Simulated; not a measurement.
# Be2Fe2F6, r2SCAN: a self-consistent calculation at fixed positions

Program: an electronic-structure code (development build), plane waves with its own PAW datasets. The cell is a slab in vacuum. It was generated, and needn't be a real material.

## Input

Lengths are in Å, energies in eV and positions fractional. Keys for the starting density, mixing and convergence are left out.

```yaml
crystal:
  lattice:
    - [7.149418, 0.0, 0.0]
    - [0.027254, 2.933536, 0.0]
    - [0.0, 0.0, 14.623496]
  atoms:
    - { symbol: Be, position: [0.738344, 0.952425, 0.13976] }
    - { symbol: Be, position: [0.241935, 0.442647, 0.127913] }
    - { symbol: Fe, position: [0.990018, 0.450779, 0.2948] }
    - { symbol: Fe, position: [0.508294, 0.426612, 0.3011] }
    - { symbol: F, position: [0.750196, 0.455537, 0.245013] }
    - { symbol: F, position: [0.247391, 0.945794, 0.028604] }
    - { symbol: F, position: [0.05567, 0.970781, 0.217612] }
    - { symbol: F, position: [0.549144, 0.466473, 0.061242] }
    - { symbol: F, position: [0.94021, 0.4504, 0.05786] }
    - { symbol: F, position: [0.444791, 0.985629, 0.216165] }
kpoints:
  mp_grid: { grid: [3, 6, 1], shift: [0.0, 0.5, 0.0] }
magnetization:
  spin_polarized: false
scf:
  occupations: { method: fermi_dirac, width: 0.0487 }
  lower_state_search: "off"
hamiltonian:
  pseudopotentials: { kind: paw }
  xc: r2scan
basis:
  ecutwfc: 500
```

## Result

- Free energy: -14005.6769 eV per cell, -1400.5677 eV per atom (its zero depends on the PAW datasets)
- Energy extrapolated to zero smearing: -14005.6410 eV per cell
- Valence electrons: 78
- k-points at the start of the run: 9
- Spin: not polarised

Electrons near each atom are the smooth valence density's integral over a sphere (radii in Å: Be 1.31, Fe 1.40, F 0.96). The spheres may overlap, only waves up to 11 Å⁻¹ are summed, and the values aren't ionic charges.

| Atom | Electrons |
|---|---|
| Be 1 | 0.92 |
| Be 2 | 0.99 |
| Fe 3 | 15.89 |
| Fe 4 | 15.66 |
| F 5 | 6.79 |
| F 6 | 6.59 |
| F 7 | 6.77 |
| F 8 | 6.58 |
| F 9 | 6.57 |
| F 10 | 6.75 |

Long-wave Fourier components of the smooth valence density, as its integral over the cell times exp(-iG·r), in electrons:

| h k l | d, Å | Re | Im |
|---|---|---|---|
| 0 0 1 | 14.623 | 16.2 | -59.2 |
| 0 0 2 | 7.312 | -27.1 | -3.28 |
| 1 0 0 | 7.149 | -0.09 | 1.58 |
| 1 0 1 | 6.423 | 4.81 | -3.69 |
| 1 0 -1 | 6.423 | -3.79 | -3.74 |
| 1 0 2 | 5.112 | -2.08 | -7.30 |
| 1 0 -2 | 5.112 | 1.15 | -6.21 |
| 0 0 3 | 4.875 | 23.4 | 17.6 |
| 1 0 3 | 4.027 | -3.63 | 0.97 |
| 1 0 -3 | 4.027 | 2.73 | -2.08 |
| 0 0 4 | 3.656 | 27.1 | -29.7 |
| 2 0 0 | 3.575 | 30.2 | 0.55 |
| 2 0 1 | 3.472 | -3.08 | -27.6 |
| 2 0 -1 | 3.472 | -3.63 | 28.2 |

This state isn't known to be the ground state.
